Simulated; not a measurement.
# NaP2As2, LDA: a self-consistent calculation at fixed positions

Program: an electronic-structure code (development build), plane waves with its own PAW datasets. The cell is a known structure type with other elements put in, at an estimated volume. It was generated, and needn't be a real material.

## Input

Lengths are in Å, energies in eV and positions fractional. Keys for the starting density, mixing and convergence are left out.

```yaml
crystal:
  lattice:
    - [3.805934, 0.0, 0.0]
    - [-1.902967, 3.296038, 0.0]
    - [-1.902967, 1.098676, 8.734514]
  atoms:
    - { symbol: Na, position: [0.0, 0.0, 0.0] }
    - { symbol: P, position: [0.2103, 0.7897, 0.6309] }
    - { symbol: P, position: [0.7897, 0.2103, 0.3691] }
    - { symbol: As, position: [0.4074, 0.5926, 0.2222] }
    - { symbol: As, position: [0.5926, 0.4074, 0.7778] }
kpoints:
  mp_grid: { grid: [6, 6, 2], shift: [0.5, 0.5, 0.5] }
magnetization:
  spin_polarized: false
scf:
  occupations: { method: fermi_dirac }
  lower_state_search: "off"
hamiltonian:
  pseudopotentials: { kind: paw }
  xc: lda
basis:
  ecutwfc: 420
```

## Result

- Free energy: -12465.3478 eV per cell, -2493.0696 eV per atom (its zero depends on the PAW datasets)
- Energy extrapolated to zero smearing: -12465.3060 eV per cell
- Valence electrons: 49
- k-points at the start of the run: 21
- Spin: not polarised

Electrons near each atom are the smooth valence density's integral over a sphere (radii in Å: Na 1.40, P 1.39, As 1.40). The spheres may overlap, only waves up to 11 Å⁻¹ are summed, and the values aren't ionic charges.

| Atom | Electrons |
|---|---|
| Na 1 | 8.37 |
| P 2 | 4.17 |
| P 3 | 4.17 |
| As 4 | 13.99 |
| As 5 | 13.99 |

Long-wave Fourier components of the smooth valence density, as its integral over the cell times exp(-iG·r), in electrons:

| h k l | d, Å | Re | Im |
|---|---|---|---|
| 0 0 1 | 8.735 | 7.43 | 0.00 |
| 0 0 2 | 4.367 | -15.7 | 0.00 |
| 0 1 0 | 3.270 | -9.84 | 0.00 |
| 1 0 0 | 3.270 | -9.84 | 0.00 |
| 1 -1 -1 | 3.270 | -9.85 | 0.00 |
| 0 1 1 | 3.196 | 11.6 | 0.00 |
| 1 0 -1 | 3.196 | 11.6 | 0.00 |
| 1 -1 0 | 3.196 | 11.6 | 0.00 |
| 1 0 1 | 2.944 | -5.30 | 0.00 |
| 1 -1 -2 | 2.944 | -5.29 | 0.00 |
| 0 1 -1 | 2.944 | -5.30 | 0.00 |
| 0 0 3 | 2.912 | -0.88 | 0.00 |
| 0 1 2 | 2.790 | 27.7 | 0.00 |
| 1 0 -2 | 2.790 | 27.7 | 0.00 |

This state isn't known to be the ground state.
